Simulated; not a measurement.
# Pt2F14BN2, PBE: a self-consistent calculation at fixed positions

Program: an electronic-structure code (development build), plane waves with its own PAW datasets. The cell is a stack of two films. It was generated, and needn't be a real material.

## Input

Lengths are in Å, energies in eV and positions fractional. Keys for the starting density, mixing and convergence are left out.

```yaml
crystal:
  lattice:
    - [5.408369, -0.016246, 0.013336]
    - [-2.558396, -4.766174, -0.012478]
    - [0.024823, 0.012988, 10.131149]
  atoms:
    - { symbol: Pt, position: [0.645545, 0.343915, 0.42623] }
    - { symbol: Pt, position: [0.1526, 0.35592, 0.201609] }
    - { symbol: F, position: [0.991984, 0.947715, 0.085122] }
    - { symbol: F, position: [0.807376, 0.257665, 0.270653] }
    - { symbol: F, position: [0.042423, 0.464049, 0.043053] }
    - { symbol: F, position: [0.316316, 0.221155, 0.328002] }
    - { symbol: F, position: [0.516621, 0.419664, 0.089536] }
    - { symbol: F, position: [0.265695, 0.685233, 0.267581] }
    - { symbol: F, position: [0.492936, 0.973877, 0.061428] }
    - { symbol: F, position: [0.794505, 0.717187, 0.346721] }
    - { symbol: B, position: [0.848112, 0.400353, 0.746863] }
    - { symbol: F, position: [0.719157, 0.533653, 0.837911] }
    - { symbol: F, position: [0.176104, 0.530749, 0.843929] }
    - { symbol: F, position: [0.741078, 0.131929, 0.840409] }
    - { symbol: F, position: [0.079982, 0.295923, 0.657168] }
    - { symbol: F, position: [0.031226, 0.662325, 0.634152] }
    - { symbol: F, position: [0.649144, 0.277151, 0.644796] }
    - { symbol: "N", position: [0.556166, 0.728004, 0.863074] }
    - { symbol: "N", position: [0.244553, 0.098036, 0.620573] }
kpoints:
  mp_grid: { grid: [4, 4, 2], shift: [0.0, 0.0, 0.0] }
magnetization:
  spin_polarized: false
scf:
  occupations: { method: fermi_dirac }
  lower_state_search: "off"
hamiltonian:
  pseudopotentials: { kind: paw }
  xc: pbe
basis:
  ecutwfc: 420
```

## Result

- Free energy: -37250.5401 eV per cell, -1960.5547 eV per atom (its zero depends on the PAW datasets)
- Energy extrapolated to zero smearing: -37250.2858 eV per cell
- Valence electrons: 147
- k-points at the start of the run: 20
- Spin: not polarised

Electrons near each atom are the smooth valence density's integral over a sphere (radii in Å: Pt 1.40, F 0.96, B 1.15, N 1.02). The spheres may overlap, only waves up to 11 Å⁻¹ are summed, and the values aren't ionic charges.

| Atom | Electrons |
|---|---|
| Pt 1 | 17.02 |
| Pt 2 | 17.93 |
| F 3 | 6.48 |
| F 4 | 6.82 |
| F 5 | 6.63 |
| F 6 | 6.83 |
| F 7 | 6.50 |
| F 8 | 6.81 |
| F 9 | 6.38 |
| F 10 | 6.61 |
| B 11 | 4.12 |
| F 12 | 6.71 |
| F 13 | 6.56 |
| F 14 | 6.66 |
| F 15 | 6.60 |
| F 16 | 6.62 |
| F 17 | 6.82 |
| N 18 | 4.03 |
| N 19 | 4.11 |

Long-wave Fourier components of the smooth valence density, as its integral over the cell times exp(-iG·r), in electrons:

| h k l | d, Å | Re | Im |
|---|---|---|---|
| 0 0 1 | 10.131 | 4.15 | -17.6 |
| 0 0 2 | 5.066 | -20.3 | -2.78 |
| 0 1 0 | 4.774 | -31.8 | -33.0 |
| 1 0 0 | 4.773 | 6.80 | 5.14 |
| 1 -1 0 | 4.638 | -12.6 | -3.34 |
| 1 0 1 | 4.323 | -8.71 | -6.35 |
| 0 1 -1 | 4.323 | 11.3 | 9.17 |
| 0 1 1 | 4.314 | -7.06 | 14.1 |
| 1 0 -1 | 4.313 | 15.4 | -10.3 |
| 1 -1 1 | 4.226 | 3.61 | 15.0 |
| 1 -1 -1 | 4.208 | -3.53 | 36.3 |
| 1 0 2 | 3.479 | -35.4 | -8.00 |
| 0 1 -2 | 3.479 | 17.1 | 14.0 |
| 0 1 2 | 3.470 | 1.87 | -1.30 |

This state isn't known to be the ground state.
